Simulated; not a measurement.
# Cu2CaS2, r2SCAN: a self-consistent calculation at fixed positions

Program: an electronic-structure code (development build), plane waves with its own PAW datasets. The cell is strained, with displaced atoms. It was generated, and needn't be a real material.

## Input

Lengths are in Å, energies in eV and positions fractional. Keys for the starting density, mixing and convergence are left out.

```yaml
crystal:
  lattice:
    - [1.996357, 3.462349, 0.039161]
    - [-2.012092, 3.471433, 0.029749]
    - [0.015582, 0.065868, 6.541691]
  atoms:
    - { symbol: Cu, position: [0.325996, 0.359278, 0.369383] }
    - { symbol: Cu, position: [0.693223, 0.663786, 0.617003] }
    - { symbol: Ca, position: [0.00631, 0.998087, 0.003913] }
    - { symbol: S, position: [0.282545, 0.387924, 0.71899] }
    - { symbol: S, position: [0.760656, 0.593076, 0.236206] }
kpoints:
  mp_grid: { grid: [5, 5, 3], shift: [0.5, 0.5, 0.0] }
magnetization:
  spin_polarized: false
scf:
  occupations: { method: methfessel_paxton, width: 0.0599 }
  lower_state_search: "off"
hamiltonian:
  pseudopotentials: { kind: paw }
  xc: r2scan
basis:
  ecutwfc: 500
```

## Result

- Free energy: -16900.7021 eV per cell, -3380.1404 eV per atom (its zero depends on the PAW datasets)
- Energy extrapolated to zero smearing: -16900.7021 eV per cell
- Valence electrons: 60
- k-points at the start of the run: 38
- Spin: not polarised

Electrons near each atom are the smooth valence density's integral over a sphere (radii in Å: Cu 1.40, Ca 1.40, S 1.32). The spheres may overlap, only waves up to 11 Å⁻¹ are summed, and the values aren't ionic charges.

| Atom | Electrons |
|---|---|
| Cu 1 | 18.66 |
| Cu 2 | 18.59 |
| Ca 3 | 8.46 |
| S 4 | 5.54 |
| S 5 | 5.56 |

Long-wave Fourier components of the smooth valence density, as its integral over the cell times exp(-iG·r), in electrons:

| h k l | d, Å | Re | Im |
|---|---|---|---|
| 0 0 1 | 6.541 | -17.4 | -1.36 |
| 0 1 0 | 3.477 | -16.8 | 1.06 |
| 1 1 0 | 3.466 | -13.1 | 2.18 |
| 1 0 0 | 3.463 | -6.61 | 0.60 |
| 0 0 2 | 3.270 | 0.58 | -1.98 |
| 1 1 1 | 3.088 | 29.7 | -3.18 |
| 1 0 1 | 3.079 | 0.81 | -0.15 |
| 0 1 1 | 3.078 | 4.31 | 0.79 |
| 0 1 -1 | 3.063 | 31.4 | -2.87 |
| 1 0 -1 | 3.043 | 27.6 | -1.38 |
| 1 1 -1 | 3.038 | 3.37 | 0.17 |
| 1 1 2 | 2.403 | -16.0 | 1.14 |
| 1 0 2 | 2.395 | 28.1 | 0.14 |
| 0 1 2 | 2.389 | 27.6 | 0.88 |

This state isn't known to be the ground state.
